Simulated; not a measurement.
# Pb4As2O6Cl4, a composed functional: a self-consistent calculation at fixed positions

Program: an electronic-structure code (development build), plane waves with its own PAW datasets. The cell is strained, with displaced atoms. It was generated, and needn't be a real material.

## Input

Lengths are in Å, energies in eV and positions fractional. Keys for the starting density, mixing and convergence are left out.

```yaml
crystal:
  lattice:
    - [6.369014, 0.081468, 0.025484]
    - [0.07022, 5.517678, 0.031871]
    - [-0.074251, 0.052181, 9.382033]
  atoms:
    - { symbol: Pb, position: [0.277615, 0.259639, 0.443196] }
    - { symbol: Pb, position: [0.720836, 0.724077, 0.557331] }
    - { symbol: Pb, position: [0.534532, 0.239325, 0.837114] }
    - { symbol: Pb, position: [0.46237, 0.757002, 0.17137] }
    - { symbol: As, position: [0.778931, 0.244078, 0.315982] }
    - { symbol: As, position: [0.2124, 0.735262, 0.684861] }
    - { symbol: O, position: [0.73428, 0.247922, 0.126612] }
    - { symbol: O, position: [0.25834, 0.74941, 0.876927] }
    - { symbol: O, position: [0.599238, 0.005259, 0.352452] }
    - { symbol: O, position: [0.396481, 0.519174, 0.647549] }
    - { symbol: O, position: [0.388993, 0.99929, 0.644433] }
    - { symbol: O, position: [0.592867, 0.487902, 0.356151] }
    - { symbol: Cl, position: [0.242395, 0.236273, 0.090267] }
    - { symbol: Cl, position: [0.779733, 0.751114, 0.902482] }
    - { symbol: Cl, position: [0.886735, 0.23926, 0.667319] }
    - { symbol: Cl, position: [0.118077, 0.749218, 0.332707] }
kpoints:
  mp_grid: { grid: [3, 3, 2], shift: [0.0, 0.5, 0.0] }
magnetization:
  spin_polarized: false
scf:
  occupations: { method: methfessel_paxton, width: 0.0254 }
  lower_state_search: "off"
hamiltonian:
  pseudopotentials: { kind: paw }
  xc: { exchange: { slater: 0.27, rpw86: 0.73 }, correlation: pbe }
basis:
  ecutwfc: 420
```

## Result

- Free energy: -64836.2165 eV per cell, -4052.2635 eV per atom (its zero depends on the PAW datasets)
- Energy extrapolated to zero smearing: -64836.2162 eV per cell
- Valence electrons: 150
- k-points at the start of the run: 10
- Spin: not polarised

Electrons near each atom are the smooth valence density's integral over a sphere (radii in Å: Pb 1.40, As 1.40, O 0.95, Cl 1.28). The spheres may overlap, only waves up to 11 Å⁻¹ are summed, and the values aren't ionic charges.

| Atom | Electrons |
|---|---|
| Pb 1 | 11.79 |
| Pb 2 | 11.78 |
| Pb 3 | 11.75 |
| Pb 4 | 11.80 |
| As 5 | 15.05 |
| As 6 | 15.13 |
| O 7 | 5.51 |
| O 8 | 5.48 |
| O 9 | 5.68 |
| O 10 | 5.76 |
| O 11 | 5.61 |
| O 12 | 5.68 |
| Cl 13 | 6.08 |
| Cl 14 | 6.06 |
| Cl 15 | 6.18 |
| Cl 16 | 6.19 |

Long-wave Fourier components of the smooth valence density, as its integral over the cell times exp(-iG·r), in electrons:

| h k l | d, Å | Re | Im |
|---|---|---|---|
| 0 0 1 | 9.382 | -24.0 | -0.09 |
| 1 0 0 | 6.367 | -29.9 | -0.99 |
| 0 1 0 | 5.516 | -0.91 | -0.04 |
| 1 0 -1 | 5.279 | -18.3 | -1.88 |
| 1 0 1 | 5.258 | 14.5 | 1.98 |
| 0 1 1 | 4.779 | -13.8 | -2.04 |
| 0 1 -1 | 4.732 | 20.3 | 1.34 |
| 0 0 2 | 4.691 | -18.1 | 0.74 |
| 1 1 0 | 4.223 | 15.7 | 1.77 |
| 1 -1 0 | 4.117 | -16.4 | -0.88 |
| 1 1 1 | 3.860 | -6.98 | 0.42 |
| 1 1 -1 | 3.842 | 17.1 | 1.70 |
| 1 -1 -1 | 3.786 | -18.7 | -1.41 |
| 1 0 -2 | 3.784 | 16.9 | 0.31 |

This state isn't known to be the ground state.
